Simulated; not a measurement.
# Cr2Ce2Cl4O2, a composed functional: a self-consistent calculation at fixed positions

Program: an electronic-structure code (development build), plane waves with its own PAW datasets. The cell is a known structure type with other elements put in, then strained and with its atoms displaced. It was generated, and needn't be a real material.

## Input

Lengths are in Å, energies in eV and positions fractional. Keys for the starting density, mixing and convergence are left out.

```yaml
crystal:
  lattice:
    - [0.008162, 0.02765, 3.84916]
    - [0.107354, -8.506305, -0.059348]
    - [6.046789, -0.056553, 1.937273]
  atoms:
    - { symbol: Cr, position: [0.479134, 0.474155, 0.982393] }
    - { symbol: Cr, position: [0.005059, 0.99728, 0.013822] }
    - { symbol: Ce, position: [0.239246, 0.801812, 0.482886] }
    - { symbol: Ce, position: [0.729091, 0.219551, 0.555703] }
    - { symbol: Cl, position: [0.560836, 0.819347, 0.918049] }
    - { symbol: Cl, position: [0.473615, 0.223342, 0.058632] }
    - { symbol: O, position: [0.822845, 0.921835, 0.333194] }
    - { symbol: O, position: [0.13129, 0.067737, 0.658147] }
    - { symbol: Cl, position: [0.898402, 0.542626, 0.252766] }
    - { symbol: Cl, position: [0.123282, 0.45835, 0.693827] }
kpoints:
  mp_grid: { grid: [5, 2, 3], shift: [0.5, 0.5, 0.5] }
magnetization:
  spin_polarized: false
scf:
  occupations: { method: fermi_dirac, width: 0.1227 }
  lower_state_search: standard
hamiltonian:
  pseudopotentials: { kind: paw }
  xc: { exchange: r2scan, correlation: pbe }
basis:
  ecutwfc: 500
```

## Result

- Free energy: -25424.0768 eV per cell, -2542.4077 eV per atom (its zero depends on the PAW datasets)
- Energy extrapolated to zero smearing: -25423.5831 eV per cell
- Valence electrons: 92
- k-points at the start of the run: 15
- Spin: not polarised

Electrons near each atom are the smooth valence density's integral over a sphere (radii in Å: Cr 1.40, Ce 1.40, Cl 1.28, O 0.95). The spheres may overlap, only waves up to 11 Å⁻¹ are summed, and the values aren't ionic charges.

| Atom | Electrons |
|---|---|
| Cr 1 | 13.25 |
| Cr 2 | 13.13 |
| Ce 3 | 9.26 |
| Ce 4 | 9.28 |
| Cl 5 | 6.29 |
| Cl 6 | 6.38 |
| O 7 | 5.71 |
| O 8 | 5.69 |
| Cl 9 | 6.29 |
| Cl 10 | 6.33 |

Long-wave Fourier components of the smooth valence density, as its integral over the cell times exp(-iG·r), in electrons:

| h k l | d, Å | Re | Im |
|---|---|---|---|
| 0 1 0 | 8.504 | 7.33 | -2.41 |
| 0 0 1 | 6.041 | 9.87 | 2.72 |
| 0 1 1 | 4.982 | 2.11 | -3.12 |
| 0 1 -1 | 4.869 | -10.6 | -1.24 |
| 0 2 0 | 4.252 | 16.9 | 8.28 |
| 1 0 1 | 3.672 | -2.47 | -2.37 |
| 1 0 0 | 3.663 | 3.66 | -0.42 |
| 0 2 1 | 3.518 | 20.0 | 2.08 |
| 0 2 -1 | 3.438 | 17.3 | 3.92 |
| 1 -1 0 | 3.390 | 13.4 | -1.45 |
| 1 -1 1 | 3.379 | 20.1 | -1.15 |
| 1 1 1 | 3.364 | 12.7 | 5.55 |
| 1 1 0 | 3.338 | 19.8 | 4.98 |
| 0 0 2 | 3.021 | 20.8 | -3.35 |

This state isn't known to be the ground state.
